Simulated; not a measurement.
# BTe, r2SCAN: a self-consistent calculation at fixed positions

Program: an electronic-structure code (development build), plane waves with its own PAW datasets. The cell is a known structure type with other elements put in, at an estimated volume. It was generated, and needn't be a real material.

## Input

Lengths are in Å, energies in eV and positions fractional. Keys for the starting density, mixing and convergence are left out.

```yaml
crystal:
  lattice:
    - [0.0, 2.741661, 2.741661]
    - [2.741661, 0.0, 2.741661]
    - [2.741661, 2.741661, 0.0]
  atoms:
    - { symbol: B, position: [0.0, 0.0, 0.0] }
    - { symbol: Te, position: [0.5, 0.5, 0.5] }
kpoints:
  mp_grid: { grid: [6, 6, 6], shift: [0.0, 0.0, 0.0] }
magnetization:
  spin_polarized: false
scf:
  occupations: { method: fermi_dirac, width: 0.0428 }
  lower_state_search: "off"
hamiltonian:
  pseudopotentials: { kind: paw }
  xc: r2scan
basis:
  ecutwfc: 500
```

## Result

- Free energy: -7148.7718 eV per cell, -3574.3859 eV per atom (its zero depends on the PAW datasets)
- Energy extrapolated to zero smearing: -7148.7680 eV per cell
- Valence electrons: 19
- k-points at the start of the run: 16
- Spin: not polarised

Electrons near each atom are the smooth valence density's integral over a sphere (radii in Å: B 1.15, Te 1.40). The spheres may overlap, only waves up to 11 Å⁻¹ are summed, and the values aren't ionic charges.

| Atom | Electrons |
|---|---|
| B 1 | 2.17 |
| Te 2 | 13.93 |

Long-wave Fourier components of the smooth valence density, as its integral over the cell times exp(-iG·r), in electrons:

| h k l | d, Å | Re | Im |
|---|---|---|---|
| 0 1 0 | 3.166 | -8.40 | 0.00 |
| 1 0 0 | 3.166 | -8.40 | 0.00 |
| 0 0 1 | 3.166 | -8.40 | 0.00 |
| 1 1 1 | 3.166 | -8.40 | 0.00 |
| 0 1 1 | 2.742 | 9.62 | 0.00 |
| 1 0 1 | 2.742 | 9.62 | 0.00 |
| 1 1 0 | 2.742 | 9.62 | 0.00 |
| 1 -1 0 | 1.939 | 6.01 | 0.00 |
| 0 1 -1 | 1.939 | 6.01 | 0.00 |
| 1 0 -1 | 1.939 | 6.01 | 0.00 |
| 1 2 1 | 1.939 | 6.01 | 0.00 |
| 2 1 1 | 1.939 | 6.01 | 0.00 |
| 1 1 2 | 1.939 | 6.01 | 0.00 |
| 0 2 1 | 1.653 | -4.45 | 0.00 |

This state isn't known to be the ground state.
